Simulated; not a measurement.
# Li2Co2N8, PBE: a self-consistent calculation at fixed positions

Program: an electronic-structure code (development build), plane waves with its own PAW datasets. The cell is a known structure type with other elements put in, at an estimated volume. It was generated, and needn't be a real material.

## Input

Lengths are in Å, energies in eV and positions fractional. Keys for the starting density, mixing and convergence are left out.

```yaml
crystal:
  lattice:
    - [5.13400663, 0.0, 0.0]
    - [0.0, 4.39470727, 0.0]
    - [-2.13781849, 0.0, 4.77536107]
  atoms:
    - { symbol: Li, position: [0.5, 0.5, 0.0], spin: 0.0 }
    - { symbol: Li, position: [0.5, 0.0, 0.5], spin: 0.0 }
    - { symbol: Co, position: [0.0, 0.0, 0.0], spin: 3.0 }
    - { symbol: Co, position: [0.0, 0.5, 0.5], spin: -3.0 }
    - { symbol: "N", position: [0.8532, 0.7948, 0.6684], spin: 0.0 }
    - { symbol: "N", position: [0.1468, 0.2948, 0.8316], spin: 0.0 }
    - { symbol: "N", position: [0.1468, 0.2052, 0.3316], spin: 0.0 }
    - { symbol: "N", position: [0.8532, 0.7052, 0.1684], spin: 0.0 }
    - { symbol: "N", position: [0.3246, 0.6853, 0.6213], spin: 0.0 }
    - { symbol: "N", position: [0.6754, 0.1853, 0.8787], spin: 0.0 }
    - { symbol: "N", position: [0.6754, 0.3147, 0.3787], spin: 0.0 }
    - { symbol: "N", position: [0.3246, 0.8147, 0.1213], spin: 0.0 }
kpoints:
  mp_grid: { grid: [4, 4, 4], shift: [0.0, 0.5, 0.0] }
magnetization:
  spin_polarized: true
scf:
  occupations: { method: methfessel_paxton, width: 0.0286 }
hamiltonian:
  pseudopotentials: { kind: paw }
  xc: pbe
basis:
  ecutwfc: 420
```

## Result

- Free energy: -13712.6282 eV per cell, -1142.7190 eV per atom (its zero depends on the PAW datasets)
- Energy extrapolated to zero smearing: -13712.6282 eV per cell
- Valence electrons: 80
- k-points at the start of the run: 32 (the crystal's symmetry wasn't imposed)
- Spin: collinear
- Total spin moment of the cell: about 0.0 μB

Electrons near each atom are the smooth valence density's integral over a sphere (radii in Å: Li 1.40, Co 1.39, N 1.02). The spheres may overlap, only waves up to 11 Å⁻¹ are summed, and the values aren't ionic charges. The spin moments are the program's own, from other spheres that don't overlap.

| Atom | Electrons | Spin moment, μB |
|---|---|---|
| Li 1 | 4.71 | 0.00 |
| Li 2 | 4.70 | 0.00 |
| Co 3 | 19.14 | 0.00 |
| Co 4 | 19.13 | 0.00 |
| N 5 | 4.62 | 0.53 |
| N 6 | 4.62 | -0.43 |
| N 7 | 4.62 | -0.53 |
| N 8 | 4.62 | 0.43 |
| N 9 | 4.58 | 0.56 |
| N 10 | 4.57 | 0.33 |
| N 11 | 4.58 | -0.56 |
| N 12 | 4.57 | -0.33 |

Long-wave Fourier components of the smooth valence density, as its integral over the cell times exp(-iG·r), in electrons:

| h k l | d, Å | Re | Im |
|---|---|---|---|
| 1 0 0 | 4.686 | 27.0 | 0.00 |
| 0 1 1 | 3.234 | 23.8 | 0.00 |
| 0 1 -1 | 3.234 | 23.8 | 0.00 |
| 1 1 0 | 3.205 | 0.69 | 0.00 |
| 1 -1 0 | 3.205 | -0.67 | 0.00 |
| 1 1 -1 | 3.091 | 32.2 | 0.00 |
| 1 -1 -1 | 3.091 | 32.2 | 0.00 |
| 1 0 -2 | 2.600 | 18.0 | 0.00 |
| 0 0 2 | 2.388 | 20.3 | 0.00 |
| 1 1 1 | 2.372 | 18.4 | 0.00 |
| 1 -1 1 | 2.372 | 18.4 | 0.00 |
| 2 0 0 | 2.343 | 16.1 | 0.00 |
| 1 1 -2 | 2.238 | 3.39 | 0.00 |
| 1 -1 -2 | 2.238 | -3.38 | 0.00 |

This state isn't known to be the ground state.
